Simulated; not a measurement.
# Mg12S11, PBE: a self-consistent calculation at fixed positions

Program: an electronic-structure code (development build), plane waves with its own PAW datasets. The cell is a crystal's, with a point defect. It was generated, and needn't be a real material.

## Input

Lengths are in Å, energies in eV and positions fractional. Keys for the starting density, mixing and convergence are left out.

```yaml
crystal:
  lattice:
    - [0.0, 5.20467669, 5.20467669]
    - [5.20467669, 0.0, 5.20467669]
    - [7.80701504, 7.80701504, 0.0]
  atoms:
    - { symbol: Mg, position: [0.0, 0.0, 0.0] }
    - { symbol: Mg, position: [0.0, 0.0, 0.333333333] }
    - { symbol: Mg, position: [0.997625848, 0.997625848, 0.668249435], spin: 0.1667 }
    - { symbol: Mg, position: [0.997625848, 0.502374152, 0.998417232], spin: 0.1667 }
    - { symbol: Mg, position: [0.0, 0.5, 0.333333333] }
    - { symbol: Mg, position: [0.997625848, 0.502374152, 0.668249435], spin: 0.1667 }
    - { symbol: Mg, position: [0.502374152, 0.997625848, 0.998417232], spin: 0.1667 }
    - { symbol: Mg, position: [0.5, 0.0, 0.333333333] }
    - { symbol: Mg, position: [0.502374152, 0.997625848, 0.668249435], spin: 0.1667 }
    - { symbol: Mg, position: [0.502374152, 0.502374152, 0.998417232], spin: 0.1667 }
    - { symbol: Mg, position: [0.5, 0.5, 0.333333333] }
    - { symbol: Mg, position: [0.5, 0.5, 0.666666667] }
    - { symbol: S, position: [0.25, 0.25, 0.166666667] }
    - { symbol: S, position: [0.25, 0.25, 0.5] }
    - { symbol: S, position: [0.25, 0.25, 0.833333333] }
    - { symbol: S, position: [0.25, 0.75, 0.166666667] }
    - { symbol: S, position: [0.25, 0.75, 0.5] }
    - { symbol: S, position: [0.25, 0.75, 0.833333333] }
    - { symbol: S, position: [0.75, 0.25, 0.166666667] }
    - { symbol: S, position: [0.75, 0.25, 0.5] }
    - { symbol: S, position: [0.75, 0.25, 0.833333333] }
    - { symbol: S, position: [0.75, 0.75, 0.166666667] }
    - { symbol: S, position: [0.75, 0.75, 0.5] }
kpoints:
  mp_grid: { grid: [3, 3, 2], shift: [0.0, 0.0, 0.0] }
magnetization:
  spin_polarized: true
scf:
  occupations: { method: gaussian, width: 0.0701 }
hamiltonian:
  pseudopotentials: { kind: paw }
  xc: pbe
basis:
  ecutwfc: 420
total_charge: 1
```

## Result

- Free energy: -33046.2655 eV per cell, -1436.7942 eV per atom (its zero depends on the PAW datasets)
- Energy extrapolated to zero smearing: -33046.2634 eV per cell
- Valence electrons: 185
- k-points at the start of the run: 8
- Spin: collinear
- Total spin moment of the cell: about 0.8 μB

Electrons near each atom are the smooth valence density's integral over a sphere (radii in Å: Mg 1.40, S 1.32). The spheres may overlap, only waves up to 11 Å⁻¹ are summed, and the values aren't ionic charges. The spin moments are the program's own, from other spheres that don't overlap.

| Atom | Electrons | Spin moment, μB |
|---|---|---|
| Mg 1 | 8.97 | 0.00 |
| Mg 2 | 8.97 | 0.00 |
| Mg 3 | 8.90 | 0.01 |
| Mg 4 | 8.90 | 0.01 |
| Mg 5 | 8.97 | 0.00 |
| Mg 6 | 8.90 | 0.01 |
| Mg 7 | 8.90 | 0.01 |
| Mg 8 | 8.97 | 0.00 |
| Mg 9 | 8.90 | 0.01 |
| Mg 10 | 8.90 | 0.01 |
| Mg 11 | 8.97 | 0.00 |
| Mg 12 | 8.97 | 0.00 |
| S 13 | 5.43 | 0.00 |
| S 14 | 5.43 | 0.00 |
| S 15 | 5.43 | 0.01 |
| S 16 | 5.43 | 0.01 |
| S 17 | 5.43 | 0.01 |
| S 18 | 5.43 | 0.01 |
| S 19 | 5.43 | 0.01 |
| S 20 | 5.43 | 0.01 |
| S 21 | 5.43 | 0.01 |
| S 22 | 5.43 | 0.01 |
| S 23 | 5.43 | 0.01 |

Long-wave Fourier components of the smooth valence density, as its integral over the cell times exp(-iG·r), in electrons:

| h k l | d, Å | Re | Im |
|---|---|---|---|
| 0 0 1 | 9.015 | -2.60 | -4.50 |
| 1 1 1 | 6.374 | 2.29 | 3.97 |
| 1 0 1 | 6.010 | 4.10 | -2.37 |
| 0 1 1 | 6.010 | 4.10 | -2.37 |
| 0 1 0 | 6.010 | 0.00 | -4.38 |
| 1 0 0 | 6.010 | 0.00 | -4.38 |
| 1 1 2 | 5.205 | -2.03 | 3.52 |
| 1 1 0 | 5.205 | 4.74 | 0.00 |
| 0 0 2 | 4.507 | 1.84 | -3.19 |
| 0 1 2 | 4.373 | 3.87 | 2.23 |
| 1 0 2 | 4.373 | 3.87 | 2.23 |
| 0 1 -1 | 4.373 | -3.26 | -1.88 |
| 1 0 -1 | 4.373 | -3.26 | -1.88 |
| 1 1 3 | 3.680 | -3.53 | 0.00 |

This state isn't known to be the ground state.
